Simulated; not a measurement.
# F, PBE: a self-consistent calculation at fixed positions

Program: an electronic-structure code (development build), plane waves with its own PAW datasets. The system is an isolated atom, molecule or cluster in a periodic box.

## Input

Lengths are in Å, energies in eV and positions fractional. Keys for the starting density, mixing and convergence are left out.

```yaml
crystal:
  lattice:
    - [5.856994, 0.0, 0.0]
    - [0.0, 7.608915, 0.0]
    - [0.0, 0.0, 7.848197]
  atoms:
    - { symbol: F, position: [0.754682, 0.364954, 0.12147] }
kpoints:
  mp_grid: { grid: [1, 1, 1], shift: [0.0, 0.0, 0.0] }
magnetization:
  spin_polarized: false
scf:
  occupations: { method: fermi_dirac }
  lower_state_search: "off"
hamiltonian:
  pseudopotentials: { kind: paw }
  xc: pbe
basis:
  ecutwfc: 420
```

## Result

- Free energy: -804.0274 eV per cell, -804.0274 eV per atom (its zero depends on the PAW datasets)
- Energy extrapolated to zero smearing: -803.8923 eV per cell
- Valence electrons: 7
- k-points at the start of the run: 1
- Spin: not polarised

Electrons near each atom are the smooth valence density's integral over a sphere (radii in Å: F 0.96). The spheres may overlap, only waves up to 11 Å⁻¹ are summed, and the values aren't ionic charges.

| Atom | Electrons |
|---|---|
| F 1 | 6.24 |

Long-wave Fourier components of the smooth valence density, as its integral over the cell times exp(-iG·r), in electrons:

| h k l | d, Å | Re | Im |
|---|---|---|---|
| 0 0 1 | 7.848 | 4.84 | -4.62 |
| 0 1 0 | 7.609 | -4.41 | -5.01 |
| 1 0 0 | 5.857 | 0.19 | 6.46 |
| 0 1 1 | 5.463 | -6.36 | -0.54 |
| 0 1 -1 | 5.463 | 0.26 | -6.38 |
| 1 0 1 | 4.694 | 4.41 | 4.34 |
| 1 0 -1 | 4.694 | -4.14 | 4.60 |
| 1 1 0 | 4.641 | 4.51 | -4.21 |
| 1 -1 0 | 4.641 | -4.75 | -3.94 |
| 1 1 1 | 3.995 | 0.33 | -5.91 |
| 1 1 -1 | 3.995 | 5.92 | 0.07 |
| 1 -1 1 | 3.995 | -5.90 | 0.42 |
| 1 -1 -1 | 3.995 | -0.68 | -5.88 |
| 0 0 2 | 3.924 | 0.26 | -5.88 |

This state isn't known to be the ground state.
